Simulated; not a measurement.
# Nb4Ni4Ge4, r2SCAN: a self-consistent calculation at fixed positions

Program: an electronic-structure code (development build), plane waves with its own PAW datasets. The cell matches entry 2021102 of the Crystallography Open Database, at 0.986 times its volume per atom.

## Input

Lengths are in Å, energies in eV and positions fractional. Keys for the starting density, mixing and convergence are left out.

```yaml
crystal:
  lattice:
    - [6.268982, 0.0, 0.0]
    - [0.0, 3.743435, 0.0]
    - [0.0, 0.0, 7.169086]
  atoms:
    - { symbol: Nb, position: [0.01789, 0.25, 0.67656] }
    - { symbol: Nb, position: [0.48211, 0.75, 0.17656] }
    - { symbol: Nb, position: [0.51789, 0.25, 0.82344] }
    - { symbol: Nb, position: [0.98211, 0.75, 0.32344] }
    - { symbol: Ni, position: [0.15738, 0.25, 0.06922] }
    - { symbol: Ni, position: [0.34262, 0.75, 0.56922] }
    - { symbol: Ni, position: [0.65738, 0.25, 0.43078] }
    - { symbol: Ni, position: [0.84262, 0.75, 0.93078] }
    - { symbol: Ge, position: [0.27997, 0.25, 0.38311] }
    - { symbol: Ge, position: [0.22003, 0.75, 0.88311] }
    - { symbol: Ge, position: [0.77997, 0.25, 0.11689] }
    - { symbol: Ge, position: [0.72003, 0.75, 0.61689] }
kpoints:
  mp_grid: { grid: [3, 5, 3], shift: [0.5, 0.5, 0.0] }
magnetization:
  spin_polarized: false
scf:
  occupations: { method: fermi_dirac, width: 0.1145 }
  lower_state_search: "off"
hamiltonian:
  pseudopotentials: { kind: paw }
  xc: r2scan
basis:
  ecutwfc: 500
```

## Result

- Free energy: -58853.7885 eV per cell, -4904.4824 eV per atom (its zero depends on the PAW datasets)
- Energy extrapolated to zero smearing: -58853.6374 eV per cell
- Valence electrons: 180
- k-points at the start of the run: 12
- Spin: not polarised

Electrons near each atom are the smooth valence density's integral over a sphere (radii in Å: Nb 1.40, Ni 1.38, Ge 1.40). The spheres may overlap, only waves up to 11 Å⁻¹ are summed, and the values aren't ionic charges.

| Atom | Electrons |
|---|---|
| Nb 1 | 11.32 |
| Nb 2 | 11.32 |
| Nb 3 | 11.32 |
| Nb 4 | 11.32 |
| Ni 5 | 18.07 |
| Ni 6 | 18.07 |
| Ni 7 | 18.07 |
| Ni 8 | 18.07 |
| Ge 9 | 13.63 |
| Ge 10 | 13.63 |
| Ge 11 | 13.63 |
| Ge 12 | 13.63 |

Long-wave Fourier components of the smooth valence density, as the integral over the cell of the density times exp(-iG·r), in electrons:

| h k l | d, Å | Re | Im |
|---|---|---|---|
| 1 0 1 | 4.719 | 21.0 | 0.00 |
| 1 0 -1 | 4.719 | 21.0 | 0.00 |
| 0 0 2 | 3.584 | 22.9 | 0.00 |
| 0 1 1 | 3.318 | -24.7 | 0.00 |
| 0 1 -1 | 3.318 | 24.7 | 0.00 |
| 2 0 0 | 3.135 | -31.5 | 0.00 |
| 1 0 2 | 3.112 | 0.68 | 0.00 |
| 1 0 -2 | 3.112 | -0.68 | 0.00 |
| 1 1 1 | 2.933 | -11.7 | 0.00 |
| 1 1 -1 | 2.933 | -11.7 | 0.00 |
| 1 -1 1 | 2.933 | 11.7 | 0.00 |
| 1 -1 -1 | 2.933 | 11.7 | 0.00 |
| 2 0 1 | 2.872 | -6.26 | 0.00 |
| 2 0 -1 | 2.872 | 6.26 | 0.00 |

This state isn't known to be the ground state. Spin polarisation was switched off, and a magnetic state may lie much lower.
